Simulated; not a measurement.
# Re2Li4O6Si, a composed functional: a self-consistent calculation at fixed positions

Program: an electronic-structure code (development build), plane waves with its own PAW datasets. The cell is a crystal's, with a point defect. It was generated, and needn't be a real material.

## Input

Lengths are in Å, energies in eV and positions fractional. Keys for the starting density, mixing and convergence are left out.

```yaml
crystal:
  lattice:
    - [5.120179, -0.046212, 0.043769]
    - [-2.60011, 4.473333, -0.078184]
    - [-2.530028, 1.442049, 5.098618]
  atoms:
    - { symbol: Re, position: [0.995725, 0.995611, 0.001356] }
    - { symbol: Re, position: [0.489842, 0.501026, 0.496299] }
    - { symbol: Li, position: [0.314707, 0.689444, 0.940737] }
    - { symbol: Li, position: [0.831697, 0.184145, 0.449979] }
    - { symbol: Li, position: [0.166433, 0.825282, 0.505168] }
    - { symbol: Li, position: [0.657967, 0.321431, 0.007668] }
    - { symbol: O, position: [0.89647, 0.737987, 0.761688] }
    - { symbol: O, position: [0.26267, 0.410479, 0.756819] }
    - { symbol: O, position: [0.602744, 0.10633, 0.771451] }
    - { symbol: O, position: [0.758851, 0.591912, 0.273479] }
    - { symbol: O, position: [0.109818, 0.241765, 0.269513] }
    - { symbol: O, position: [0.399492, 0.898333, 0.266704] }
    - { symbol: Si, position: [0.615127, 0.768151, 0.72561] }
kpoints:
  mp_grid: { grid: [4, 4, 4], shift: [0.0, 0.5, 0.0] }
magnetization:
  spin_polarized: false
scf:
  occupations: { method: fermi_dirac }
  lower_state_search: "off"
hamiltonian:
  pseudopotentials: { kind: paw }
  xc: { exchange: { rpw86: 0.53, rpbe: 0.47 }, correlation: vwn5 }
basis:
  ecutwfc: 420
```

## Result

- Free energy: -26964.8137 eV per cell, -2074.2164 eV per atom (its zero depends on the PAW datasets)
- Energy extrapolated to zero smearing: -26964.7215 eV per cell
- Valence electrons: 82
- k-points at the start of the run: 32
- Spin: not polarised

Electrons near each atom are the smooth valence density's integral over a sphere (radii in Å: Re 1.40, Li 1.40, O 0.95, Si 1.40). The spheres may overlap, only waves up to 11 Å⁻¹ are summed, and the values aren't ionic charges.

| Atom | Electrons |
|---|---|
| Re 1 | 14.15 |
| Re 2 | 14.41 |
| Li 3 | 3.57 |
| Li 4 | 3.59 |
| Li 5 | 3.68 |
| Li 6 | 3.55 |
| O 7 | 6.12 |
| O 8 | 5.86 |
| O 9 | 5.81 |
| O 10 | 5.75 |
| O 11 | 5.78 |
| O 12 | 5.75 |
| Si 13 | 7.76 |

Long-wave Fourier components of the smooth valence density, as its integral over the cell times exp(-iG·r), in electrons:

| h k l | d, Å | Re | Im |
|---|---|---|---|
| 0 0 1 | 5.138 | -1.12 | 2.09 |
| 0 1 0 | 4.303 | -0.23 | 2.52 |
| 1 -1 -1 | 4.263 | 1.20 | -1.94 |
| 1 0 0 | 4.236 | -1.78 | 0.85 |
| 1 -1 0 | 3.914 | 18.3 | 0.96 |
| 1 0 -1 | 3.820 | 18.1 | 3.43 |
| 0 1 1 | 3.812 | 15.5 | -1.39 |
| 0 1 -1 | 2.949 | 14.8 | 0.55 |
| 1 0 1 | 2.903 | 10.9 | -0.48 |
| 1 -1 -2 | 2.881 | 11.2 | 1.09 |
| 1 -2 -1 | 2.586 | 7.58 | -1.31 |
| 1 -1 1 | 2.571 | -1.51 | -0.56 |
| 0 0 2 | 2.569 | -4.35 | 7.07 |
| 2 -1 -1 | 2.559 | 9.12 | 1.36 |

This state isn't known to be the ground state.
